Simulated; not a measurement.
# Y2Au2Ge2, r2SCAN: a self-consistent calculation at fixed positions

Program: an electronic-structure code (development build), plane waves with its own PAW datasets. The cell is a known structure type with other elements put in, at an estimated volume. It was generated, and needn't be a real material.

## Input

Lengths are in Å, energies in eV and positions fractional. Keys for the starting density, mixing and convergence are left out.

```yaml
crystal:
  lattice:
    - [-2.244318, 3.595495, 3.844267]
    - [4.488637, 0.0, 0.0]
    - [2.244318, 3.595495, -3.844267]
  atoms:
    - { symbol: "Y", position: [0.2064, 0.7064, 0.7936] }
    - { symbol: "Y", position: [0.62735, 0.62735, 0.37265] }
    - { symbol: Au, position: [0.21675, 0.00243, 0.21189] }
    - { symbol: Au, position: [0.78811, 0.00243, 0.78325] }
    - { symbol: Ge, position: [0.64588, 0.33353, 0.97882] }
    - { symbol: Ge, position: [0.02118, 0.33353, 0.35412] }
kpoints:
  mp_grid: { grid: [4, 5, 4], shift: [0.0, 0.5, 0.0] }
magnetization:
  spin_polarized: false
scf:
  occupations: { method: gaussian, width: 0.0512 }
  lower_state_search: "off"
hamiltonian:
  pseudopotentials: { kind: paw }
  xc: r2scan
basis:
  ecutwfc: 500
```

## Result

- Free energy: -42657.3142 eV per cell, -7109.5524 eV per atom (its zero depends on the PAW datasets)
- Energy extrapolated to zero smearing: -42657.3125 eV per cell
- Valence electrons: 88
- k-points at the start of the run: 27
- Spin: not polarised

Electrons near each atom are the smooth valence density's integral over a sphere (radii in Å: Y 1.40, Au 1.40, Ge 1.40). The spheres may overlap, only waves up to 11 Å⁻¹ are summed, and the values aren't ionic charges.

| Atom | Electrons |
|---|---|
| Y 1 | 8.81 |
| Y 2 | 8.86 |
| Au 3 | 18.04 |
| Au 4 | 18.04 |
| Ge 5 | 13.10 |
| Ge 6 | 13.10 |

Long-wave Fourier components of the smooth valence density, as the integral over the cell of the density times exp(-iG·r), in electrons:

| h k l | d, Å | Re | Im |
|---|---|---|---|
| 0 0 1 | 5.252 | 8.27 | -5.91 |
| 1 0 0 | 5.252 | 8.27 | 5.91 |
| 0 1 0 | 3.876 | 10.8 | -8.27 |
| 1 -1 -1 | 3.876 | 10.8 | -8.26 |
| 1 0 -1 | 3.844 | 11.3 | 8.04 |
| 0 1 1 | 3.808 | -2.12 | 0.00 |
| 1 -1 0 | 3.808 | -2.12 | 0.00 |
| 1 0 1 | 3.595 | -26.8 | 0.00 |
| 0 1 -1 | 2.705 | 11.9 | -8.36 |
| 1 1 0 | 2.705 | 11.9 | -8.36 |
| 1 -1 -2 | 2.705 | 11.9 | -8.36 |
| 2 -1 -1 | 2.705 | 11.9 | -8.36 |
| 0 1 2 | 2.636 | -16.4 | -18.6 |
| 1 1 1 | 2.636 | -16.4 | 18.6 |

This state isn't known to be the ground state.
